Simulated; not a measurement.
# LuBi2O4Cl, PBE: a self-consistent calculation at fixed positions

Program: an electronic-structure code (development build), plane waves with its own PAW datasets. The cell is a known structure type with other elements put in, at an estimated volume. It was generated, and needn't be a real material.

## Input

Lengths are in Å, energies in eV and positions fractional. Keys for the starting density, mixing and convergence are left out.

```yaml
crystal:
  lattice:
    - [3.856981, 0.0, 0.0]
    - [0.0, 3.856981, 0.0]
    - [0.0, 0.0, 9.158421]
  atoms:
    - { symbol: Lu, position: [0.0, 0.0, 0.0] }
    - { symbol: Bi, position: [0.5, 0.5, 0.7293] }
    - { symbol: Bi, position: [0.5, 0.5, 0.2707] }
    - { symbol: O, position: [0.5, 0.0, 0.854] }
    - { symbol: O, position: [0.0, 0.5, 0.854] }
    - { symbol: O, position: [0.5, 0.0, 0.146] }
    - { symbol: O, position: [0.0, 0.5, 0.146] }
    - { symbol: Cl, position: [0.0, 0.0, 0.5] }
kpoints:
  mp_grid: { grid: [5, 5, 2], shift: [0.5, 0.5, 0.0] }
magnetization:
  spin_polarized: false
scf:
  occupations: { method: fermi_dirac }
  lower_state_search: "off"
hamiltonian:
  pseudopotentials: { kind: paw }
  xc: pbe
basis:
  ecutwfc: 420
```

## Result

- Free energy: -42880.7779 eV per cell, -5360.0972 eV per atom (its zero depends on the PAW datasets)
- Energy extrapolated to zero smearing: -42880.7779 eV per cell
- Valence electrons: 86
- k-points at the start of the run: 12
- Spin: not polarised

Electrons near each atom are the smooth valence density's integral over a sphere (radii in Å: Lu 1.40, Bi 1.40, O 0.95, Cl 1.28). The spheres may overlap, only waves up to 11 Å⁻¹ are summed, and the values aren't ionic charges.

| Atom | Electrons |
|---|---|
| Lu 1 | 22.95 |
| Bi 2 | 12.72 |
| Bi 3 | 12.72 |
| O 4 | 5.70 |
| O 5 | 5.70 |
| O 6 | 5.70 |
| O 7 | 5.70 |
| Cl 8 | 6.18 |

Long-wave Fourier components of the smooth valence density, as its integral over the cell times exp(-iG·r), in electrons:

| h k l | d, Å | Re | Im |
|---|---|---|---|
| 0 0 1 | 9.158 | 27.8 | 0.00 |
| 0 0 2 | 4.579 | -0.62 | 0.00 |
| 0 1 0 | 3.857 | 4.74 | 0.00 |
| 1 0 0 | 3.857 | 4.74 | 0.00 |
| 0 1 1 | 3.555 | 16.9 | 0.00 |
| 0 1 -1 | 3.555 | 16.9 | 0.00 |
| 1 0 1 | 3.555 | 16.9 | 0.00 |
| 1 0 -1 | 3.555 | 16.9 | 0.00 |
| 0 0 3 | 3.053 | 2.92 | 0.00 |
| 0 1 2 | 2.950 | 35.4 | 0.00 |
| 0 1 -2 | 2.950 | 35.4 | 0.00 |
| 1 0 2 | 2.950 | 35.4 | 0.00 |
| 1 0 -2 | 2.950 | 35.4 | 0.00 |
| 1 1 0 | 2.727 | 16.4 | 0.00 |

This state isn't known to be the ground state.
